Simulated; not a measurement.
# K2Se4Nb2, PBE: a self-consistent calculation at fixed positions

Program: an electronic-structure code (development build), plane waves with its own PAW datasets. The cell is strained, with displaced atoms. It was generated, and needn't be a real material.

## Input

Lengths are in Å, energies in eV and positions fractional. Keys for the starting density, mixing and convergence are left out.

```yaml
crystal:
  lattice:
    - [3.489323, 0.069501, 0.014242]
    - [-1.684471, 2.981331, -0.019189]
    - [0.069735, -0.068231, 16.882065]
  atoms:
    - { symbol: K, position: [0.002211, 0.991544, 0.005325] }
    - { symbol: K, position: [0.983794, 0.007507, 0.501181] }
    - { symbol: Se, position: [0.355881, 0.70542, 0.151706] }
    - { symbol: Se, position: [0.672814, 0.333252, 0.65351] }
    - { symbol: Se, position: [0.323433, 0.619512, 0.35532] }
    - { symbol: Se, position: [0.634209, 0.289104, 0.846906] }
    - { symbol: Nb, position: [0.006201, 0.005031, 0.260111] }
    - { symbol: Nb, position: [0.011705, 0.981325, 0.746605] }
kpoints:
  mp_grid: { grid: [6, 6, 1], shift: [0.5, 0.0, 0.5] }
magnetization:
  spin_polarized: false
scf:
  occupations: { method: fermi_dirac }
  lower_state_search: "off"
hamiltonian:
  pseudopotentials: { kind: paw }
  xc: pbe
basis:
  ecutwfc: 420
```

## Result

- Free energy: -34063.6961 eV per cell, -4257.9620 eV per atom (its zero depends on the PAW datasets)
- Energy extrapolated to zero smearing: -34063.6913 eV per cell
- Valence electrons: 108
- k-points at the start of the run: 18
- Spin: not polarised

Electrons near each atom are the smooth valence density's integral over a sphere (radii in Å: K 1.40, Se 1.40, Nb 1.40). The spheres may overlap, only waves up to 11 Å⁻¹ are summed, and the values aren't ionic charges.

| Atom | Electrons |
|---|---|
| K 1 | 7.90 |
| K 2 | 7.92 |
| Se 3 | 15.12 |
| Se 4 | 15.30 |
| Se 5 | 15.29 |
| Se 6 | 15.18 |
| Nb 7 | 11.34 |
| Nb 8 | 11.47 |

Long-wave Fourier components of the smooth valence density, as its integral over the cell times exp(-iG·r), in electrons:

| h k l | d, Å | Re | Im |
|---|---|---|---|
| 0 0 1 | 16.881 | -1.61 | 0.40 |
| 0 0 2 | 8.441 | -26.7 | 0.74 |
| 0 0 3 | 5.627 | 1.98 | -3.32 |
| 0 0 4 | 4.220 | -11.1 | -0.52 |
| 0 0 5 | 3.376 | -0.88 | -0.41 |
| 1 0 0 | 3.072 | -0.12 | -0.87 |
| 1 0 1 | 3.024 | -32.0 | -1.30 |
| 1 0 -1 | 3.021 | 26.5 | 0.57 |
| 0 1 0 | 3.014 | 4.55 | -1.51 |
| 0 1 -1 | 2.971 | -25.5 | -0.62 |
| 1 -1 0 | 2.968 | 1.89 | 0.13 |
| 0 1 1 | 2.963 | 33.7 | 3.26 |
| 1 -1 1 | 2.928 | 28.6 | -4.55 |
| 1 -1 -1 | 2.917 | -33.5 | 0.10 |

This state isn't known to be the ground state.
